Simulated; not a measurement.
# SmW2Si2, r2SCAN: a self-consistent calculation at fixed positions

Program: an electronic-structure code (development build), plane waves with its own PAW datasets. The cell is a known structure type with other elements put in, at an estimated volume. It was generated, and needn't be a real material.

## Input

Lengths are in Å, energies in eV and positions fractional. Keys for the starting density, mixing and convergence are left out.

```yaml
crystal:
  lattice:
    - [0.0, 4.194225, 0.0]
    - [4.194225, 0.0, 0.0]
    - [2.097113, 2.097113, -5.02478]
  atoms:
    - { symbol: Sm, position: [0.0, 0.0, 0.0] }
    - { symbol: W, position: [0.75, 0.25, 0.5] }
    - { symbol: W, position: [0.25, 0.75, 0.5] }
    - { symbol: Si, position: [0.368, 0.368, 0.264] }
    - { symbol: Si, position: [0.632, 0.632, 0.736] }
kpoints:
  mp_grid: { grid: [5, 5, 4], shift: [0.5, 0.5, 0.0] }
magnetization:
  spin_polarized: false
scf:
  occupations: { method: fermi_dirac }
  lower_state_search: standard
hamiltonian:
  pseudopotentials: { kind: paw }
  xc: r2scan
basis:
  ecutwfc: 500
```

## Result

- Free energy: -30326.5543 eV per cell, -6065.3109 eV per atom (its zero depends on the PAW datasets)
- Energy extrapolated to zero smearing: -30326.4577 eV per cell
- Valence electrons: 52
- k-points at the start of the run: 51 (the crystal's symmetry wasn't imposed)
- Spin: not polarised

Electrons near each atom are the smooth valence density's integral over a sphere (radii in Å: Sm 1.40, W 1.40, Si 1.40). The spheres may overlap, only waves up to 11 Å⁻¹ are summed, and the values aren't ionic charges.

| Atom | Electrons |
|---|---|
| Sm 1 | 13.72 |
| W 2 | 12.77 |
| W 3 | 12.77 |
| Si 4 | 4.10 |
| Si 5 | 4.10 |

Long-wave Fourier components of the smooth valence density, as its integral over the cell times exp(-iG·r), in electrons:

| h k l | d, Å | Re | Im |
|---|---|---|---|
| 0 0 1 | 5.025 | -10.1 | 0.00 |
| 0 1 1 | 3.871 | 8.12 | 0.00 |
| 1 0 1 | 3.871 | 8.11 | 0.00 |
| 0 1 0 | 3.871 | 8.12 | 0.00 |
| 1 0 0 | 3.871 | 8.11 | 0.00 |
| 1 -1 0 | 2.966 | -3.85 | 0.00 |
| 1 1 1 | 2.966 | -3.85 | 0.00 |
| 0 1 2 | 2.618 | 8.67 | 0.00 |
| 1 0 2 | 2.618 | 8.67 | 0.00 |
| 0 1 -1 | 2.618 | 8.67 | 0.00 |
| 1 0 -1 | 2.618 | 8.67 | 0.00 |
| 1 1 2 | 2.554 | 19.0 | 0.00 |
| 1 -1 1 | 2.554 | 19.0 | 0.00 |
| 1 -1 -1 | 2.554 | 19.0 | 0.00 |

This state isn't known to be the ground state.
